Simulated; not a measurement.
# I2Sb2Se4Mn2, r2SCAN +U: a self-consistent calculation at fixed positions

Program: an electronic-structure code (development build), plane waves with its own PAW datasets. The cell is disordered. It was generated, and needn't be a real material.

## Input

Lengths are in Å, energies in eV and positions fractional. Keys for the starting density, mixing and convergence are left out.

```yaml
crystal:
  lattice:
    - [6.26558, 0.554986, -0.497426]
    - [0.174192, 6.178022, -1.227766]
    - [0.695137, 0.269701, 7.117365]
  atoms:
    - { symbol: I, position: [0.317976, 0.04275, 0.963844] }
    - { symbol: I, position: [0.944329, 0.432349, 0.032192] }
    - { symbol: Sb, position: [0.330751, 0.650274, 0.631758] }
    - { symbol: Sb, position: [0.113823, 0.226958, 0.612984] }
    - { symbol: Se, position: [0.789705, 0.897161, 0.99061] }
    - { symbol: Se, position: [0.467263, 0.471112, 0.118613] }
    - { symbol: Se, position: [0.754873, 0.214427, 0.33578] }
    - { symbol: Se, position: [0.656554, 0.194991, 0.730392] }
    - { symbol: Mn, position: [0.120177, 0.832215, 0.282945] }
    - { symbol: Mn, position: [0.82395, 0.666699, 0.572454] }
kpoints:
  mp_grid: { grid: [3, 3, 3], shift: [0.0, 0.5, 0.0] }
magnetization:
  spin_polarized: false
scf:
  occupations: { method: fermi_dirac }
  lower_state_search: "off"
hamiltonian:
  pseudopotentials: { kind: paw }
  xc: r2scan
  hubbard:
    projectors: all-electron-ortho-atomic
    sites: [{ species: Mn, l: d, u_eff: 2.25 }]
basis:
  ecutwfc: 500
```

## Result

- Free energy: -57760.1580 eV per cell, -5776.0158 eV per atom (its zero depends on the PAW datasets)
- Energy extrapolated to zero smearing: -57760.0397 eV per cell
- Valence electrons: 158
- k-points at the start of the run: 14
- Spin: not polarised

Electrons near each atom are the smooth valence density's integral over a sphere (radii in Å: I 1.40, Sb 1.40, Se 1.40, Mn 1.40). The spheres may overlap, only waves up to 11 Å⁻¹ are summed, and the values aren't ionic charges.

| Atom | Electrons |
|---|---|
| I 1 | 15.02 |
| I 2 | 15.01 |
| Sb 3 | 12.87 |
| Sb 4 | 12.86 |
| Se 5 | 14.77 |
| Se 6 | 14.76 |
| Se 7 | 14.73 |
| Se 8 | 14.76 |
| Mn 9 | 13.79 |
| Mn 10 | 13.76 |

Eigenvalues of the Hubbard occupation matrices (for one spin):

- Mn 9 3d: 0.07 0.09 0.80 0.96 0.97
- Mn 10 3d: 0.03 0.07 0.89 0.94 0.96

Long-wave Fourier components of the smooth valence density, as its integral over the cell times exp(-iG·r), in electrons:

| h k l | d, Å | Re | Im |
|---|---|---|---|
| 0 0 1 | 7.064 | 11.5 | 4.22 |
| 1 0 0 | 6.251 | 8.96 | 12.2 |
| 0 1 0 | 6.170 | 0.34 | -10.2 |
| 0 1 -1 | 5.061 | 1.97 | -8.36 |
| 1 0 1 | 4.783 | -8.08 | -7.61 |
| 1 1 0 | 4.719 | 15.1 | 5.78 |
| 1 0 -1 | 4.587 | -8.90 | 6.91 |
| 0 1 1 | 4.321 | 12.1 | 0.09 |
| 1 -1 0 | 4.124 | -9.07 | -7.63 |
| 1 1 -1 | 4.096 | -18.3 | 24.7 |
| 1 -1 1 | 3.788 | -5.16 | -4.40 |
| 1 1 1 | 3.772 | -10.3 | -22.2 |
| 0 0 2 | 3.532 | 13.6 | -26.5 |
| 1 -1 -1 | 3.371 | 14.0 | -3.53 |

This state isn't known to be the ground state.
